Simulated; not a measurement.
# Co2F6, a composed functional: a self-consistent calculation at fixed positions

Program: an electronic-structure code (development build), plane waves with its own PAW datasets. The cell is a known structure type with other elements put in, at an estimated volume. It was generated, and needn't be a real material.

## Input

Lengths are in Å, energies in eV and positions fractional. Keys for the starting density, mixing and convergence are left out.

```yaml
crystal:
  lattice:
    - [2.239752, -1.587588, -4.031611]
    - [0.0, 2.745352, -4.031611]
    - [3.071292, 1.587588, 4.031611]
  atoms:
    - { symbol: Co, position: [0.0, 0.0, 0.0] }
    - { symbol: Co, position: [0.5, 0.5, 0.5] }
    - { symbol: F, position: [0.9, 0.6, 0.75] }
    - { symbol: F, position: [0.25, 0.9, 0.75] }
    - { symbol: F, position: [0.6, 0.25, 0.75] }
    - { symbol: F, position: [0.1, 0.4, 0.25] }
    - { symbol: F, position: [0.75, 0.1, 0.25] }
    - { symbol: F, position: [0.4, 0.75, 0.25] }
kpoints:
  mp_grid: { grid: [5, 5, 4], shift: [0.5, 0.5, 0.0] }
magnetization:
  spin_polarized: false
scf:
  occupations: { method: methfessel_paxton, width: 0.0307 }
  lower_state_search: "off"
hamiltonian:
  pseudopotentials: { kind: paw }
  xc: { exchange: r2scan, correlation: pbesol }
basis:
  ecutwfc: 500
```

## Result

- Free energy: -15138.2924 eV per cell, -1892.2865 eV per atom (its zero depends on the PAW datasets)
- Energy extrapolated to zero smearing: -15138.2924 eV per cell
- Valence electrons: 76
- k-points at the start of the run: 33
- Spin: not polarised

Electrons near each atom are the smooth valence density's integral over a sphere (radii in Å: Co 1.39, F 0.96). The spheres may overlap, only waves up to 11 Å⁻¹ are summed, and the values aren't ionic charges.

| Atom | Electrons |
|---|---|
| Co 1 | 16.90 |
| Co 2 | 16.90 |
| F 3 | 6.70 |
| F 4 | 6.70 |
| F 5 | 6.70 |
| F 6 | 6.70 |
| F 7 | 6.70 |
| F 8 | 6.70 |

Long-wave Fourier components of the smooth valence density, as its integral over the cell times exp(-iG·r), in electrons:

| h k l | d, Å | Re | Im |
|---|---|---|---|
| 1 0 -1 | 3.581 | 28.4 | 0.00 |
| 1 1 0 | 3.581 | 28.4 | 0.00 |
| 0 1 -1 | 3.581 | 28.4 | 0.00 |
| 1 0 1 | 2.638 | 21.1 | 0.00 |
| 1 1 -2 | 2.638 | 21.1 | 0.00 |
| 0 1 1 | 2.638 | 21.1 | 0.00 |
| 2 1 -1 | 2.439 | 7.81 | 0.00 |
| 1 2 -1 | 2.439 | 7.81 | 0.00 |
| 1 -1 0 | 2.439 | 7.81 | 0.00 |
| 0 0 2 | 2.252 | -5.91 | 0.00 |
| 2 1 -2 | 2.144 | 21.9 | 0.00 |
| 1 2 0 | 2.144 | 21.9 | 0.00 |
| 1 2 -2 | 2.144 | -21.9 | 0.00 |
| 2 1 0 | 2.144 | -21.9 | 0.00 |

This state isn't known to be the ground state.
